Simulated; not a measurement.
# In13Fe, PBEsol: a self-consistent calculation at fixed positions

Program: an electronic-structure code (development build), plane waves with its own PAW datasets. The cell is a known structure type with other elements put in, then strained and with its atoms displaced. It was generated, and needn't be a real material.

## Input

Lengths are in Å, energies in eV and positions fractional. Keys for the starting density, mixing and convergence are left out.

```yaml
crystal:
  lattice:
    - [4.311333, 4.645249, 4.726873]
    - [4.3215, -4.639034, 4.711864]
    - [3.78902, -0.012069, -4.851217]
  atoms:
    - { symbol: In, position: [0.002726, 0.053072, 0.974245] }
    - { symbol: Fe, position: [0.020003, 0.035904, 0.516954] }
    - { symbol: In, position: [0.589195, 0.597022, 0.91334] }
    - { symbol: In, position: [0.374947, 0.379158, 0.065229] }
    - { symbol: In, position: [0.234589, 0.22419, 0.348] }
    - { symbol: In, position: [0.785096, 0.786255, 0.66923] }
    - { symbol: In, position: [0.384691, 0.789877, 0.341664] }
    - { symbol: In, position: [0.215502, 0.62944, 0.617576] }
    - { symbol: In, position: [0.651991, 0.223201, 0.72533] }
    - { symbol: In, position: [0.740118, 0.393223, 0.357979] }
    - { symbol: In, position: [0.369364, 0.974489, 0.783382] }
    - { symbol: In, position: [0.018114, 0.660406, 0.193863] }
    - { symbol: In, position: [0.669183, 0.995942, 0.187835] }
    - { symbol: In, position: [0.01548, 0.335543, 0.804964] }
kpoints:
  mp_grid: { grid: [3, 3, 3], shift: [0.0, 0.5, 0.0] }
magnetization:
  spin_polarized: false
scf:
  occupations: { method: fermi_dirac }
  lower_state_search: "off"
hamiltonian:
  pseudopotentials: { kind: paw }
  xc: pbesol
basis:
  ecutwfc: 420
```

## Result

- Free energy: -76275.5302 eV per cell, -5448.2522 eV per atom (its zero depends on the PAW datasets)
- Energy extrapolated to zero smearing: -76275.3466 eV per cell
- Valence electrons: 185
- k-points at the start of the run: 14
- Spin: not polarised

Electrons near each atom are the smooth valence density's integral over a sphere (radii in Å: In 1.40, Fe 1.40). The spheres may overlap, only waves up to 11 Å⁻¹ are summed, and the values aren't ionic charges.

| Atom | Electrons |
|---|---|
| In 1 | 11.50 |
| Fe 2 | 15.24 |
| In 3 | 11.43 |
| In 4 | 11.47 |
| In 5 | 11.41 |
| In 6 | 11.35 |
| In 7 | 11.41 |
| In 8 | 11.42 |
| In 9 | 11.44 |
| In 10 | 11.35 |
| In 11 | 11.43 |
| In 12 | 11.39 |
| In 13 | 11.35 |
| In 14 | 11.50 |

Long-wave Fourier components of the smooth valence density, as its integral over the cell times exp(-iG·r), in electrons:

| h k l | d, Å | Re | Im |
|---|---|---|---|
| 1 0 0 | 7.478 | 8.04 | -3.14 |
| 0 1 0 | 7.476 | 10.8 | -5.67 |
| 1 1 0 | 6.307 | 11.5 | -5.76 |
| 0 0 1 | 6.070 | -4.52 | 6.43 |
| 1 0 -1 | 4.966 | -5.52 | 2.07 |
| 0 1 -1 | 4.949 | -10.6 | -9.64 |
| 1 1 -1 | 4.789 | -19.1 | 1.89 |
| 1 -1 0 | 4.642 | 8.53 | 6.91 |
| 0 1 1 | 4.507 | -7.58 | -1.48 |
| 1 0 1 | 4.495 | -17.8 | 7.94 |
| 1 1 1 | 4.050 | 1.30 | 10.0 |
| 2 1 0 | 3.830 | 0.54 | 5.27 |
| 1 2 0 | 3.830 | -2.12 | -12.6 |
| 2 0 0 | 3.739 | 1.68 | -7.35 |

This state isn't known to be the ground state.
